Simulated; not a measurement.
# MoPb3, a composed functional: a self-consistent calculation at fixed positions

Program: an electronic-structure code (development build), plane waves with its own PAW datasets. The cell is a known structure type with other elements put in, at an estimated volume. It was generated, and needn't be a real material.

## Input

Lengths are in Å, energies in eV and positions fractional. Keys for the starting density, mixing and convergence are left out.

```yaml
crystal:
  lattice:
    - [4.780431, 0.0, 0.0]
    - [0.0, 4.780431, 0.0]
    - [0.0, 0.0, 4.780431]
  atoms:
    - { symbol: Mo, position: [0.0, 0.0, 0.0] }
    - { symbol: Pb, position: [0.0, 0.5, 0.5] }
    - { symbol: Pb, position: [0.5, 0.0, 0.5] }
    - { symbol: Pb, position: [0.5, 0.5, 0.0] }
kpoints:
  mp_grid: { grid: [2, 2, 2], shift: [0, 0, 0] }
magnetization:
  spin_polarized: false
scf:
  occupations: { method: cold, width: 0.1201 }
hamiltonian:
  pseudopotentials: { kind: paw }
  xc: { preset: r2scan0, exx: 0.299 }
basis:
  ecutwfc: 500
```

## Result

The hybrid ran on the mesh above. Its free energy and density were then corrected to a 4×4×4 mesh, by adding the change that an r2SCAN run showed between the two meshes.

- Free energy: -40714.6289 eV per cell, -10178.6572 eV per atom (its zero depends on the PAW datasets)
- Valence electrons: 56
- k-points at the start of the run: 4
- Spin: not polarised

Electrons near each atom are the smooth valence density's integral over a sphere (radii in Å: Mo 1.40, Pb 1.40). The spheres may overlap, only waves up to 11 Å⁻¹ are summed, and the values aren't ionic charges.

| Atom | Electrons |
|---|---|
| Mo 1 | 12.11 |
| Pb 2 | 11.98 |
| Pb 3 | 11.98 |
| Pb 4 | 11.98 |

Long-wave Fourier components of the smooth valence density, as its integral over the cell times exp(-iG·r), in electrons:

| h k l | d, Å | Re | Im |
|---|---|---|---|
| 0 0 1 | 4.780 | 0.23 | 0.00 |
| 0 1 0 | 4.780 | 0.23 | 0.00 |
| 1 0 0 | 4.780 | 0.23 | 0.00 |
| 0 1 1 | 3.380 | 0.08 | 0.00 |
| 0 1 -1 | 3.380 | 0.08 | 0.00 |
| 1 0 1 | 3.380 | 0.08 | 0.00 |
| 1 0 -1 | 3.380 | 0.08 | 0.00 |
| 1 1 0 | 3.380 | 0.08 | 0.00 |
| 1 -1 0 | 3.380 | 0.08 | 0.00 |
| 1 1 1 | 2.760 | 27.3 | 0.00 |
| 1 1 -1 | 2.760 | 27.3 | 0.00 |
| 1 -1 1 | 2.760 | 27.3 | 0.00 |
| 1 -1 -1 | 2.760 | 27.3 | 0.00 |
| 0 0 2 | 2.390 | 22.7 | 0.00 |

A later search on this cell and these settings reached a state 225 meV per atom lower, so the state above isn't the ground state.
